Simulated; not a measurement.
# S4In2Zn, r2SCAN: a self-consistent calculation at fixed positions

Program: an electronic-structure code (development build), plane waves with its own PAW datasets. The cell is a crystal's, with a point defect. It was generated, and needn't be a real material.

## Input

Lengths are in Å, energies in eV and positions fractional. Keys for the starting density, mixing and convergence are left out.

```yaml
crystal:
  lattice:
    - [3.822983, -0.010254, -0.040643]
    - [-1.920372, 3.462727, 0.020993]
    - [-2.04486, 1.16015, 12.539257]
  atoms:
    - { symbol: S, position: [0.447002, 0.544312, 0.375357] }
    - { symbol: S, position: [0.297049, 0.717373, 0.883399] }
    - { symbol: S, position: [0.908641, 0.138661, 0.615158] }
    - { symbol: In, position: [0.040541, 0.944854, 0.1194] }
    - { symbol: Zn, position: [0.45926, 0.621135, 0.201046] }
    - { symbol: S, position: [0.194138, 0.845978, 0.502224] }
    - { symbol: In, position: [0.915072, 0.053553, 0.803828] }
kpoints:
  mp_grid: { grid: [5, 5, 2], shift: [0.5, 0.0, 0.0] }
magnetization:
  spin_polarized: false
scf:
  occupations: { method: fermi_dirac }
  lower_state_search: "off"
hamiltonian:
  pseudopotentials: { kind: paw }
  xc: r2scan
basis:
  ecutwfc: 500
```

## Result

- Free energy: -18170.2084 eV per cell, -2595.7441 eV per atom (its zero depends on the PAW datasets)
- Energy extrapolated to zero smearing: -18170.1376 eV per cell
- Valence electrons: 62
- k-points at the start of the run: 26
- Spin: not polarised

Electrons near each atom are the smooth valence density's integral over a sphere (radii in Å: S 1.32, In 1.40, Zn 1.40). The spheres may overlap, only waves up to 11 Å⁻¹ are summed, and the values aren't ionic charges.

| Atom | Electrons |
|---|---|
| S 1 | 5.10 |
| S 2 | 5.43 |
| S 3 | 5.16 |
| In 4 | 11.57 |
| Zn 5 | 11.67 |
| S 6 | 4.87 |
| In 7 | 11.62 |

Long-wave Fourier components of the smooth valence density, as the integral over the cell of the density times exp(-iG·r), in electrons:

| h k l | d, Å | Re | Im |
|---|---|---|---|
| 0 0 1 | 12.517 | 6.97 | -4.28 |
| 0 0 2 | 6.258 | -10.7 | -5.70 |
| 0 0 3 | 4.172 | -22.9 | -2.76 |
| 0 1 0 | 3.443 | 9.30 | 10.5 |
| 0 1 1 | 3.401 | 15.2 | 15.4 |
| 1 -1 -1 | 3.345 | 9.29 | 8.51 |
| 1 0 0 | 3.319 | 6.08 | -5.22 |
| 1 0 -1 | 3.297 | 10.9 | -13.3 |
| 1 -1 0 | 3.290 | 14.9 | 13.0 |
| 0 1 -1 | 3.244 | -5.54 | -6.95 |
| 1 -1 -2 | 3.176 | -4.82 | -6.32 |
| 0 1 2 | 3.141 | 3.58 | -4.52 |
| 0 0 4 | 3.129 | -9.01 | -0.78 |
| 1 0 1 | 3.127 | -3.16 | 11.2 |

This state isn't known to be the ground state.
